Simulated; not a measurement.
# Ru2As4, r2SCAN: a self-consistent calculation at fixed positions

Program: an electronic-structure code (development build), plane waves with its own PAW datasets. The cell is strained, with displaced atoms. It was generated, and needn't be a real material.

## Input

Lengths are in Å, energies in eV and positions fractional. Keys for the starting density, mixing and convergence are left out.

```yaml
crystal:
  lattice:
    - [5.178231, -0.035603, -0.035426]
    - [-0.040559, 6.10569, -0.083828]
    - [-0.019375, -0.040244, 3.028572]
  atoms:
    - { symbol: Ru, position: [0.984776, 0.996629, 0.008813] }
    - { symbol: Ru, position: [0.48595, 0.499635, 0.450922] }
    - { symbol: As, position: [0.172929, 0.376044, 0.993259] }
    - { symbol: As, position: [0.824766, 0.6467, 0.9994] }
    - { symbol: As, position: [0.66775, 0.128556, 0.493061] }
    - { symbol: As, position: [0.332526, 0.87037, 0.488131] }
kpoints:
  mp_grid: { grid: [4, 3, 6], shift: [0.5, 0.0, 0.0] }
magnetization:
  spin_polarized: false
scf:
  occupations: { method: fermi_dirac }
  lower_state_search: "off"
hamiltonian:
  pseudopotentials: { kind: paw }
  xc: r2scan
basis:
  ecutwfc: 500
```

## Result

- Free energy: -31241.6124 eV per cell, -5206.9354 eV per atom (its zero depends on the PAW datasets)
- Energy extrapolated to zero smearing: -31241.6084 eV per cell
- Valence electrons: 92
- k-points at the start of the run: 36
- Spin: not polarised

Electrons near each atom are the smooth valence density's integral over a sphere (radii in Å: Ru 1.40, As 1.40). The spheres may overlap, only waves up to 11 Å⁻¹ are summed, and the values aren't ionic charges.

| Atom | Electrons |
|---|---|
| Ru 1 | 15.68 |
| Ru 2 | 15.69 |
| As 3 | 14.55 |
| As 4 | 14.49 |
| As 5 | 14.53 |
| As 6 | 14.44 |

Long-wave Fourier components of the smooth valence density, as its integral over the cell times exp(-iG·r), in electrons:

| h k l | d, Å | Re | Im |
|---|---|---|---|
| 0 1 0 | 6.104 | 0.79 | 1.58 |
| 1 0 0 | 5.178 | -0.91 | 0.19 |
| 1 -1 0 | 3.975 | 9.49 | 2.70 |
| 1 1 0 | 3.922 | 7.66 | 3.94 |
| 0 2 0 | 3.052 | 15.9 | 0.85 |
| 0 0 1 | 3.027 | 0.49 | -4.29 |
| 0 1 -1 | 2.742 | -8.53 | -0.07 |
| 0 1 1 | 2.683 | -7.60 | 2.17 |
| 1 -2 0 | 2.645 | -32.4 | -2.74 |
| 1 0 -1 | 2.629 | 34.2 | -1.26 |
| 1 2 0 | 2.613 | 30.9 | -1.52 |
| 1 0 1 | 2.598 | 33.6 | 4.41 |
| 2 0 0 | 2.589 | -3.43 | 2.94 |
| 1 1 -1 | 2.429 | -21.1 | 4.73 |

This state isn't known to be the ground state.
